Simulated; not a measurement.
# U2Ge2Te2, PBE: a self-consistent calculation at fixed positions

Program: an electronic-structure code (development build), plane waves with its own PAW datasets. The cell matches entry 1537531 of the Crystallography Open Database, at 1.004 times its volume per atom.

## Input

Lengths are in Å, energies in eV and positions fractional. Keys for the starting density, mixing and convergence are left out.

```yaml
crystal:
  lattice:
    - [-2.05597832, 2.05597832, 8.81389665]
    - [2.05597832, -2.05597832, 8.81389665]
    - [2.05597832, 2.05597832, -8.81389665]
  atoms:
    - { symbol: U, position: [0.123, 0.123, 0.0] }
    - { symbol: U, position: [0.877, 0.877, 0.0] }
    - { symbol: Ge, position: [0.5, 0.0, 0.5] }
    - { symbol: Ge, position: [0.0, 0.5, 0.5] }
    - { symbol: Te, position: [0.3123, 0.3123, 0.0] }
    - { symbol: Te, position: [0.6877, 0.6877, 0.0] }
kpoints:
  mp_grid: { grid: [5, 5, 6], shift: [0.0, 0.0, 0.5] }
magnetization:
  spin_polarized: true
scf:
  occupations: { method: fermi_dirac, width: 0.0364 }
hamiltonian:
  pseudopotentials: { kind: paw }
  xc: pbe
basis:
  ecutwfc: 420
```

## Result

- Free energy: -50733.9912 eV per cell, -8455.6652 eV per atom (its zero depends on the PAW datasets)
- Energy extrapolated to zero smearing: -50733.9765 eV per cell
- Valence electrons: 88
- k-points at the start of the run: 75 (the crystal's symmetry wasn't imposed)
- Spin: collinear
- Total spin moment of the cell: about 0.0 μB

Electrons near each atom are the smooth valence density's integral over a sphere (radii in Å: U 1.40, Ge 1.40, Te 1.40). The spheres may overlap, only waves up to 11 Å⁻¹ are summed, and the values aren't ionic charges. The spin moments are the program's own, from other spheres that don't overlap.

| Atom | Electrons | Spin moment, μB |
|---|---|---|
| U 1 | 10.89 | -1.94 |
| U 2 | 10.89 | 1.94 |
| Ge 3 | 12.92 | 0.00 |
| Ge 4 | 12.92 | 0.00 |
| Te 5 | 14.24 | -0.04 |
| Te 6 | 14.24 | 0.04 |

Long-wave Fourier components of the smooth valence density, as the integral over the cell of the density times exp(-iG·r), in electrons:

| h k l | d, Å | Re | Im |
|---|---|---|---|
| 1 1 -1 | 8.814 | 6.16 | 0.00 |
| 2 2 -2 | 4.407 | 5.62 | 0.00 |
| 0 1 0 | 4.005 | 2.62 | 0.00 |
| 0 1 -1 | 4.005 | 2.62 | 0.00 |
| 1 0 0 | 4.005 | 2.62 | 0.00 |
| 1 0 -1 | 4.005 | 2.62 | 0.00 |
| 1 2 -2 | 3.369 | 10.3 | 0.00 |
| 1 2 -1 | 3.369 | 10.4 | 0.00 |
| 2 1 -2 | 3.369 | 10.3 | 0.00 |
| 2 1 -1 | 3.369 | 10.4 | 0.00 |
| 3 3 -3 | 2.938 | 30.9 | 0.00 |
| 0 0 1 | 2.908 | 9.46 | 0.00 |
| 1 -1 0 | 2.908 | 9.46 | 0.00 |
| 0 2 -1 | 2.761 | -30.5 | 0.00 |

This state isn't known to be the ground state. An open f shell has many self-consistent states, and a run often ends in a higher one.
